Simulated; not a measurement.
# Cd3N2, a composed functional: a self-consistent calculation at fixed positions

Program: an electronic-structure code (development build), plane waves with its own PAW datasets. The cell is a known structure type with other elements put in, then strained and with its atoms displaced. It was generated, and needn't be a real material.

## Input

Lengths are in Å, energies in eV and positions fractional. Keys for the starting density, mixing and convergence are left out.

```yaml
crystal:
  lattice:
    - [2.223754, 3.668633, 0.115082]
    - [-2.061984, 3.575235, -0.041865]
    - [0.248101, 0.066823, 7.031221]
  atoms:
    - { symbol: Cd, position: [0.920637, 0.977, 0.995805] }
    - { symbol: "N", position: [0.373621, 0.248124, 0.157653] }
    - { symbol: "N", position: [0.629233, 0.647216, 0.779641] }
    - { symbol: Cd, position: [0.293432, 0.296861, 0.624006] }
    - { symbol: Cd, position: [0.691982, 0.547145, 0.325932] }
kpoints:
  mp_grid: { grid: [3, 3, 2], shift: [0, 0, 0] }
magnetization:
  spin_polarized: false
scf:
  occupations: { method: fermi_dirac }
hamiltonian:
  pseudopotentials: { kind: paw }
  xc:
    exchange: pbe
    correlation: pbe
    exx: [{ coeff: 0.21, omega: 0.726 }, { coeff: 0.052 }]
basis:
  ecutwfc: 420
```

## Result

The hybrid ran on the mesh above. Its free energy and density were then corrected to a 5×5×3 mesh, by adding the change that a PBE run showed between the two meshes.

- Free energy: -25532.7944 eV per cell, -5106.5589 eV per atom (its zero depends on the PAW datasets)
- Valence electrons: 70
- k-points at the start of the run: 10
- Spin: not polarised

Electrons near each atom are the smooth valence density's integral over a sphere (radii in Å: Cd 1.40, N 1.02). The spheres may overlap, only waves up to 11 Å⁻¹ are summed, and the values aren't ionic charges.

| Atom | Electrons |
|---|---|
| Cd 1 | 18.47 |
| N 2 | 4.39 |
| N 3 | 4.32 |
| Cd 4 | 18.47 |
| Cd 5 | 18.49 |

Long-wave Fourier components of the smooth valence density, as its integral over the cell times exp(-iG·r), in electrons:

| h k l | d, Å | Re | Im |
|---|---|---|---|
| 0 0 1 | 7.017 | 0.36 | -2.20 |
| 1 0 0 | 3.752 | -1.75 | 6.87 |
| 1 1 0 | 3.619 | -3.09 | 0.96 |
| 0 1 0 | 3.613 | -6.16 | -8.60 |
| 0 0 2 | 3.508 | 1.29 | -4.09 |
| 1 0 1 | 3.412 | 32.8 | 11.6 |
| 0 1 -1 | 3.282 | 15.6 | 1.01 |
| 1 1 1 | 3.239 | 5.32 | 2.92 |
| 1 0 -1 | 3.215 | -0.76 | 7.55 |
| 1 1 -1 | 3.194 | 30.0 | 17.4 |
| 0 1 1 | 3.147 | 29.4 | 15.4 |
| 1 0 2 | 2.659 | -8.26 | -0.60 |
| 0 1 -2 | 2.584 | 38.0 | 4.53 |
| 1 1 2 | 2.541 | 28.5 | 28.7 |

This state isn't known to be the ground state.
